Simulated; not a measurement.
# Sm2Cd2, PBE: a self-consistent calculation at fixed positions

Program: an electronic-structure code (development build), plane waves with its own PAW datasets. The cell matches entry 1524567 of the Crystallography Open Database, at 1.046 times its volume per atom.

## Input

Lengths are in Å, energies in eV and positions fractional. Keys for the starting density, mixing and convergence are left out.

```yaml
crystal:
  lattice:
    - [3.82860208, 3.82860208, 0.0]
    - [3.82860208, -3.82860208, 0.0]
    - [0.0, 0.0, 3.82860208]
  atoms:
    - { symbol: Sm, position: [0.0, 0.5, 0.5] }
    - { symbol: Sm, position: [0.5, 0.0, 0.5] }
    - { symbol: Cd, position: [0.0, 0.0, 0.0] }
    - { symbol: Cd, position: [0.5, 0.5, 0.0] }
kpoints:
  mp_grid: { grid: [4, 4, 5], shift: [0.0, 0.0, 0.0] }
magnetization:
  spin_polarized: true
scf:
  occupations: { method: fermi_dirac }
hamiltonian:
  pseudopotentials: { kind: paw }
  xc: pbe
basis:
  ecutwfc: 420
```

## Result

- Free energy: -32999.5697 eV per cell, -8249.8924 eV per atom (its zero depends on the PAW datasets)
- Energy extrapolated to zero smearing: -32999.3295 eV per cell
- Valence electrons: 72
- k-points at the start of the run: 42 (the crystal's symmetry wasn't imposed)
- Spin: collinear
- Total spin moment of the cell: about 0.0 μB

Electrons near each atom are the smooth valence density's integral over a sphere (radii in Å: Sm 1.40, Cd 1.40). The spheres may overlap, only waves up to 11 Å⁻¹ are summed, and the values aren't ionic charges. The spin moments are the program's own, from other spheres that don't overlap.

| Atom | Electrons | Spin moment, μB |
|---|---|---|
| Sm 1 | 13.74 | -5.77 |
| Sm 2 | 13.74 | 5.77 |
| Cd 3 | 18.80 | 0.00 |
| Cd 4 | 18.80 | 0.00 |

Long-wave Fourier components of the smooth valence density, as its integral over the cell times exp(-iG·r), in electrons:

| h k l | d, Å | Re | Im |
|---|---|---|---|
| 0 0 1 | 3.829 | 9.73 | 0.00 |
| 1 1 0 | 3.829 | 9.72 | 0.00 |
| 1 -1 0 | 3.829 | 9.72 | 0.00 |
| 0 2 0 | 2.707 | 40.7 | 0.00 |
| 1 1 1 | 2.707 | 40.7 | 0.00 |
| 1 1 -1 | 2.707 | 40.7 | 0.00 |
| 1 -1 1 | 2.707 | 40.7 | 0.00 |
| 1 -1 -1 | 2.707 | 40.7 | 0.00 |
| 2 0 0 | 2.707 | 40.7 | 0.00 |
| 0 2 1 | 2.210 | 8.18 | 0.00 |
| 0 2 -1 | 2.210 | 8.18 | 0.00 |
| 2 0 1 | 2.210 | 8.18 | 0.00 |
| 2 0 -1 | 2.210 | 8.18 | 0.00 |
| 0 0 2 | 1.914 | 27.0 | 0.00 |

This state isn't known to be the ground state. An open f shell has many self-consistent states, and a run often ends in a higher one.
